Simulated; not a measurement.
# ZrCo3H2, r2SCAN: a self-consistent calculation at fixed positions

Program: an electronic-structure code (development build), plane waves with its own PAW datasets. The cell is a known structure type with other elements put in, then strained and with its atoms displaced. It was generated, and needn't be a real material.

## Input

Lengths are in Å, energies in eV and positions fractional. Keys for the starting density, mixing and convergence are left out.

```yaml
crystal:
  lattice:
    - [2.452423, 4.230662, -0.014538]
    - [-2.444773, 4.226246, -0.011505]
    - [-0.001898, -0.009409, 2.983445]
  atoms:
    - { symbol: Zr, position: [0.973802, 0.032142, 0.061803] }
    - { symbol: Co, position: [0.500076, 0.475044, 0.4603] }
    - { symbol: Co, position: [0.492076, 0.012066, 0.54699] }
    - { symbol: Co, position: [0.040235, 0.502442, 0.469548] }
    - { symbol: H, position: [0.317699, 0.290665, 0.985938] }
    - { symbol: H, position: [0.672048, 0.661606, 0.993692] }
kpoints:
  mp_grid: { grid: [4, 4, 6], shift: [0.5, 0.0, 0.5] }
magnetization:
  spin_polarized: false
scf:
  occupations: { method: fermi_dirac, width: 0.0155 }
  lower_state_search: "off"
hamiltonian:
  pseudopotentials: { kind: paw }
  xc: r2scan
basis:
  ecutwfc: 500
```

## Result

- Free energy: -19619.3290 eV per cell, -3269.8882 eV per atom (its zero depends on the PAW datasets)
- Energy extrapolated to zero smearing: -19619.3265 eV per cell
- Valence electrons: 65
- k-points at the start of the run: 48
- Spin: not polarised

Electrons near each atom are the smooth valence density's integral over a sphere (radii in Å: Zr 1.40, Co 1.39, H 0.66). The spheres may overlap, only waves up to 11 Å⁻¹ are summed, and the values aren't ionic charges.

| Atom | Electrons |
|---|---|
| Zr 1 | 10.06 |
| Co 2 | 16.96 |
| Co 3 | 16.96 |
| Co 4 | 16.97 |
| H 5 | 0.63 |
| H 6 | 0.55 |

Long-wave Fourier components of the smooth valence density, as its integral over the cell times exp(-iG·r), in electrons:

| h k l | d, Å | Re | Im |
|---|---|---|---|
| 1 0 0 | 4.241 | -7.60 | -3.01 |
| 0 1 0 | 4.235 | -6.98 | -4.89 |
| 1 1 0 | 4.228 | -7.02 | 6.00 |
| 0 0 1 | 2.983 | -30.1 | -3.99 |
| 1 -1 0 | 2.449 | -5.76 | 0.94 |
| 1 0 -1 | 2.445 | 14.5 | 8.23 |
| 2 1 0 | 2.445 | -4.19 | 4.92 |
| 1 1 -1 | 2.445 | 13.2 | 0.49 |
| 0 1 -1 | 2.441 | 15.1 | -4.95 |
| 1 2 0 | 2.441 | -5.77 | -6.18 |
| 0 1 1 | 2.437 | 14.1 | 7.93 |
| 1 0 1 | 2.435 | 14.4 | -0.30 |
| 1 1 1 | 2.431 | 14.8 | -10.8 |
| 2 0 0 | 2.121 | 31.5 | -2.80 |

This state isn't known to be the ground state.
